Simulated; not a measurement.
# CoSe4SnCu2, r2SCAN: a self-consistent calculation at fixed positions

Program: an electronic-structure code (development build), plane waves with its own PAW datasets. The cell is strained, with displaced atoms. It was generated, and needn't be a real material.

## Input

Lengths are in Å, energies in eV and positions fractional. Keys for the starting density, mixing and convergence are left out.

```yaml
crystal:
  lattice:
    - [0.217812, 5.626398, -0.088234]
    - [5.671629, 0.217812, -0.012583]
    - [2.95728, 3.010179, -5.874695]
  atoms:
    - { symbol: Co, position: [0.965599, 0.960883, 0.027864] }
    - { symbol: Se, position: [0.362005, 0.366261, 0.737947] }
    - { symbol: Se, position: [0.605248, 0.097998, 0.291977] }
    - { symbol: Se, position: [0.894916, 0.901879, 0.748692] }
    - { symbol: Se, position: [0.084916, 0.595338, 0.282492] }
    - { symbol: Sn, position: [0.465177, 0.476793, 0.023089] }
    - { symbol: Cu, position: [0.737358, 0.248777, 0.493665] }
    - { symbol: Cu, position: [0.219445, 0.771283, 0.509977] }
kpoints:
  mp_grid: { grid: [4, 4, 3], shift: [0.5, 0.5, 0.5] }
magnetization:
  spin_polarized: false
scf:
  occupations: { method: fermi_dirac }
  lower_state_search: "off"
hamiltonian:
  pseudopotentials: { kind: paw }
  xc: r2scan
basis:
  ecutwfc: 500
```

## Result

- Free energy: -46345.7851 eV per cell, -5793.2231 eV per atom (its zero depends on the PAW datasets)
- Energy extrapolated to zero smearing: -46345.6619 eV per cell
- Valence electrons: 133
- k-points at the start of the run: 24
- Spin: not polarised

Electrons near each atom are the smooth valence density's integral over a sphere (radii in Å: Co 1.39, Se 1.40, Sn 1.40, Cu 1.40). The spheres may overlap, only waves up to 11 Å⁻¹ are summed, and the values aren't ionic charges.

| Atom | Electrons |
|---|---|
| Co 1 | 16.40 |
| Se 2 | 15.04 |
| Se 3 | 15.18 |
| Se 4 | 15.15 |
| Se 5 | 15.23 |
| Sn 6 | 12.24 |
| Cu 7 | 18.70 |
| Cu 8 | 18.63 |

Long-wave Fourier components of the smooth valence density, as the integral over the cell of the density times exp(-iG·r), in electrons:

| h k l | d, Å | Re | Im |
|---|---|---|---|
| 0 0 1 | 5.822 | -15.9 | -3.18 |
| 1 0 1 | 5.117 | 8.20 | 0.60 |
| 0 1 1 | 5.095 | 1.98 | 4.94 |
| 0 1 0 | 5.085 | 7.99 | -0.58 |
| 1 0 0 | 4.996 | 8.78 | 0.51 |
| 1 1 1 | 4.147 | -8.57 | 8.53 |
| 1 -1 0 | 3.840 | -7.54 | -5.36 |
| 1 1 2 | 3.418 | 50.4 | -42.2 |
| 1 1 0 | 3.340 | 43.9 | 55.4 |
| 1 0 2 | 3.239 | -2.36 | -0.11 |
| 1 -1 1 | 3.234 | 54.1 | 47.2 |
| 0 1 2 | 3.205 | 8.13 | 2.92 |
| 0 1 -1 | 3.197 | 1.31 | 1.97 |
| 1 -1 -1 | 3.178 | 55.1 | -34.5 |

This state isn't known to be the ground state. Spin polarisation was switched off, and a magnetic state may lie much lower.
